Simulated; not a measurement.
# Fe2Se2, LDA: a self-consistent calculation at fixed positions

Program: an electronic-structure code (development build), plane waves with its own PAW datasets. The cell is a known structure type with other elements put in, at an estimated volume. It was generated, and needn't be a real material.

## Input

Lengths are in Å, energies in eV and positions fractional. Keys for the starting density, mixing and convergence are left out.

```yaml
crystal:
  lattice:
    - [5.40702508, 2.70351254, 2.70351254]
    - [2.70351254, 5.40702508, 2.70351254]
    - [2.70351254, 2.70351254, 5.40702508]
  atoms:
    - { symbol: Fe, position: [0.0, 0.0, 0.0], spin: 4.0 }
    - { symbol: Fe, position: [0.5, 0.5, 0.5], spin: -4.0 }
    - { symbol: Se, position: [0.25, 0.25, 0.25] }
    - { symbol: Se, position: [0.75, 0.75, 0.75] }
kpoints:
  mp_grid: { grid: [6, 6, 6], shift: [0.5, 0.5, 0.5] }
magnetization:
  spin_polarized: true
scf:
  occupations: { method: fermi_dirac }
hamiltonian:
  pseudopotentials: { kind: paw }
  xc: lda
basis:
  ecutwfc: 420
```

## Result

- Free energy: -19605.1943 eV per cell, -4901.2986 eV per atom (its zero depends on the PAW datasets)
- Energy extrapolated to zero smearing: -19605.0767 eV per cell
- Valence electrons: 64
- k-points at the start of the run: 28
- Spin: collinear
- Total spin moment of the cell: about 0.0 μB

Electrons near each atom are the smooth valence density's integral over a sphere (radii in Å: Fe 1.40, Se 1.40). The spheres may overlap, only waves up to 11 Å⁻¹ are summed, and the values aren't ionic charges. The spin moments are the program's own, from other spheres that don't overlap.

| Atom | Electrons | Spin moment, μB |
|---|---|---|
| Fe 1 | 15.12 | 3.17 |
| Fe 2 | 15.12 | -3.17 |
| Se 3 | 15.04 | 0.00 |
| Se 4 | 15.04 | 0.00 |

Long-wave Fourier components of the smooth valence density, as the integral over the cell of the density times exp(-iG·r), in electrons:

| h k l | d, Å | Re | Im |
|---|---|---|---|
| 0 1 1 | 3.122 | 0.87 | 0.00 |
| 1 0 1 | 3.122 | 0.87 | 0.00 |
| 1 1 0 | 3.122 | 0.87 | 0.00 |
| 2 2 2 | 3.122 | 0.84 | 0.00 |
| 1 2 1 | 2.704 | 41.5 | 0.00 |
| 2 1 1 | 2.704 | 41.5 | 0.00 |
| 1 1 2 | 2.704 | 41.5 | 0.00 |
| 3 2 3 | 1.912 | 31.0 | 0.00 |
| 3 3 2 | 1.912 | 31.0 | 0.00 |
| 0 1 -1 | 1.912 | 31.0 | 0.00 |
| 1 0 -1 | 1.912 | 31.0 | 0.00 |
| 1 -1 0 | 1.912 | 31.0 | 0.00 |
| 2 3 3 | 1.912 | 31.0 | 0.00 |
| 3 1 2 | 1.630 | 1.07 | 0.00 |

This state isn't known to be the ground state.
